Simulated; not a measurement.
# Pd5ZnSe, PBEsol: a self-consistent calculation at fixed positions

Program: an electronic-structure code (development build), plane waves with its own PAW datasets. The cell is strained, with displaced atoms. It was generated, and needn't be a real material.

## Input

Lengths are in Å, energies in eV and positions fractional. Keys for the starting density, mixing and convergence are left out.

```yaml
crystal:
  lattice:
    - [3.934828, -0.039685, 0.030946]
    - [-0.039685, 4.014964, -0.041076]
    - [0.054353, -0.072145, 6.801231]
  atoms:
    - { symbol: Pd, position: [0.494177, 0.025062, 0.733023] }
    - { symbol: Pd, position: [0.009766, 0.46309, 0.718943] }
    - { symbol: Pd, position: [0.486343, 0.976213, 0.275591] }
    - { symbol: Pd, position: [0.949381, 0.509991, 0.285505] }
    - { symbol: Pd, position: [0.002632, 0.018333, 0.977515] }
    - { symbol: Zn, position: [0.511596, 0.46453, 0.991792] }
    - { symbol: Se, position: [0.930943, 0.003822, 0.517448] }
kpoints:
  mp_grid: { grid: [5, 5, 3], shift: [0.5, 0.0, 0.5] }
magnetization:
  spin_polarized: false
scf:
  occupations: { method: fermi_dirac }
  lower_state_search: "off"
hamiltonian:
  pseudopotentials: { kind: paw }
  xc: pbesol
basis:
  ecutwfc: 420
```

## Result

- Free energy: -43239.5066 eV per cell, -6177.0724 eV per atom (its zero depends on the PAW datasets)
- Energy extrapolated to zero smearing: -43239.4719 eV per cell
- Valence electrons: 118
- k-points at the start of the run: 38
- Spin: not polarised

Electrons near each atom are the smooth valence density's integral over a sphere (radii in Å: Pd 1.40, Zn 1.40, Se 1.40). The spheres may overlap, only waves up to 11 Å⁻¹ are summed, and the values aren't ionic charges.

| Atom | Electrons |
|---|---|
| Pd 1 | 17.69 |
| Pd 2 | 17.61 |
| Pd 3 | 17.36 |
| Pd 4 | 17.36 |
| Pd 5 | 17.46 |
| Zn 6 | 11.41 |
| Se 7 | 15.64 |

Long-wave Fourier components of the smooth valence density, as its integral over the cell times exp(-iG·r), in electrons:

| h k l | d, Å | Re | Im |
|---|---|---|---|
| 0 0 1 | 6.800 | 1.61 | 4.66 |
| 0 1 0 | 4.014 | 17.0 | -6.51 |
| 1 0 0 | 3.934 | 14.8 | 7.52 |
| 0 1 -1 | 3.488 | -13.9 | -5.86 |
| 1 0 1 | 3.428 | -5.04 | -1.89 |
| 0 1 1 | 3.426 | 2.04 | 0.05 |
| 0 0 2 | 3.400 | -15.2 | 3.94 |
| 1 0 -1 | 3.382 | -12.0 | -7.91 |
| 1 -1 0 | 2.838 | -14.7 | 1.00 |
| 1 1 0 | 2.782 | -14.5 | -1.96 |
| 1 -1 1 | 2.643 | 11.1 | -2.67 |
| 0 1 -2 | 2.621 | 12.4 | -1.73 |
| 1 -1 -1 | 2.595 | 19.9 | -7.71 |
| 1 0 2 | 2.592 | 11.7 | 2.62 |

This state isn't known to be the ground state.
